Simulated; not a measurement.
# Ag2Cd2, PBE with spin-orbit coupling: a self-consistent calculation at fixed positions

Program: an electronic-structure code (development build), plane waves with its own PAW datasets. The cell is strained, with displaced atoms. It was generated, and needn't be a real material.

## Input

Lengths are in Å, energies in eV and positions fractional. Keys for the starting density, mixing and convergence are left out.

```yaml
crystal:
  lattice:
    - [3.348167, 0.092261, -3.567779]
    - [0.009869, 3.294498, -0.082392]
    - [3.130855, -0.072523, 3.350467]
  atoms:
    - { symbol: Ag, position: [0.027259, 0.075997, 0.018611] }
    - { symbol: Ag, position: [0.520017, 0.97386, 0.518738] }
    - { symbol: Cd, position: [0.994668, 0.45377, 0.462186] }
    - { symbol: Cd, position: [0.448501, 0.508467, 0.003562] }
kpoints:
  mp_grid: { grid: [4, 6, 4], shift: [0.0, 0.0, 0.0] }
magnetization:
  noncollinear: true
  spin_orbit: true
scf:
  occupations: { method: fermi_dirac, width: 0.1024 }
hamiltonian:
  pseudopotentials: { kind: paw_fr }
  xc: pbe
basis:
  ecutwfc: 420
```

## Result

- Free energy: -31699.2655 eV per cell, -7924.8164 eV per atom (its zero depends on the PAW datasets)
- Energy extrapolated to zero smearing: -31699.2447 eV per cell
- Valence electrons: 78
- k-points at the start of the run: 52
- Spin: spinor wavefunctions, with every site's spin moment under 0.01 μB

Electrons near each atom are the smooth valence density's integral over a sphere (radii in Å: Ag 1.40, Cd 1.40). The spheres may overlap, only waves up to 11 Å⁻¹ are summed, and the values aren't ionic charges.

| Atom | Electrons |
|---|---|
| Ag 1 | 18.27 |
| Ag 2 | 18.10 |
| Cd 3 | 18.92 |
| Cd 4 | 18.88 |

Long-wave Fourier components of the smooth valence density, as its integral over the cell times exp(-iG·r), in electrons:

| h k l | d, Å | Re | Im |
|---|---|---|---|
| 1 0 0 | 4.880 | 0.75 | -5.53 |
| 0 0 1 | 4.574 | 0.46 | -4.26 |
| 1 0 -1 | 3.450 | -0.47 | -2.85 |
| 0 1 0 | 3.292 | -2.71 | -7.33 |
| 1 0 1 | 3.235 | -1.43 | -15.0 |
| 1 1 0 | 2.777 | -2.24 | -8.33 |
| 0 1 -1 | 2.710 | -0.30 | -6.29 |
| 1 -1 0 | 2.683 | -0.52 | 14.5 |
| 0 1 1 | 2.635 | -3.59 | 0.17 |
| 1 1 -1 | 2.442 | 41.8 | 0.57 |
| 2 0 0 | 2.440 | 40.6 | 1.46 |
| 1 -1 -1 | 2.326 | 38.6 | 1.46 |
| 1 1 1 | 2.311 | 36.7 | 0.73 |
| 1 -1 1 | 2.303 | 39.7 | 1.47 |

This state isn't known to be the ground state.
